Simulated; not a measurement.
# Cu, PBE: a self-consistent calculation at fixed positions

Program: an electronic-structure code (development build), plane waves with its own PAW datasets. The system is an isolated atom, molecule or cluster in a periodic box.

## Input

Lengths are in Å, energies in eV and positions fractional. Keys for the starting density, mixing and convergence are left out.

```yaml
crystal:
  lattice:
    - [8.427933, 0.0, 0.0]
    - [0.0, 7.291297, 0.0]
    - [0.0, 0.0, 9.739991]
  atoms:
    - { symbol: Cu, position: [0.543108, 0.482658, 0.376378] }
kpoints:
  mp_grid: { grid: [1, 1, 1], shift: [0.0, 0.0, 0.0] }
magnetization:
  spin_polarized: false
scf:
  occupations: { method: fermi_dirac }
  lower_state_search: "off"
hamiltonian:
  pseudopotentials: { kind: paw }
  xc: pbe
basis:
  ecutwfc: 420
```

## Result

- Free energy: -6621.5912 eV per cell, -6621.5912 eV per atom (its zero depends on the PAW datasets)
- Energy extrapolated to zero smearing: -6621.5083 eV per cell
- Valence electrons: 19
- k-points at the start of the run: 1
- Spin: not polarised

Electrons near each atom are the smooth valence density's integral over a sphere (radii in Å: Cu 1.40). The spheres may overlap, only waves up to 11 Å⁻¹ are summed, and the values aren't ionic charges.

| Atom | Electrons |
|---|---|
| Cu 1 | 17.89 |

Long-wave Fourier components of the smooth valence density, as its integral over the cell times exp(-iG·r), in electrons:

| h k l | d, Å | Re | Im |
|---|---|---|---|
| 0 0 1 | 9.740 | -13.1 | -12.9 |
| 1 0 0 | 8.428 | -17.6 | 4.87 |
| 0 1 0 | 7.291 | -17.9 | -1.96 |
| 1 0 1 | 6.373 | 15.5 | 8.58 |
| 1 0 -1 | 6.373 | 8.85 | -15.3 |
| 0 1 1 | 5.837 | 11.1 | 13.5 |
| 0 1 -1 | 5.837 | 13.7 | -10.8 |
| 1 1 0 | 5.514 | 17.1 | -2.79 |
| 1 -1 0 | 5.514 | 16.1 | -6.42 |
| 0 0 2 | 4.870 | 0.29 | 16.9 |
| 1 1 1 | 4.798 | -13.8 | -9.74 |
| 1 1 -1 | 4.798 | -9.98 | 13.6 |
| 1 -1 1 | 4.798 | -15.6 | -6.53 |
| 1 -1 -1 | 4.798 | -6.80 | 15.5 |

This state isn't known to be the ground state.
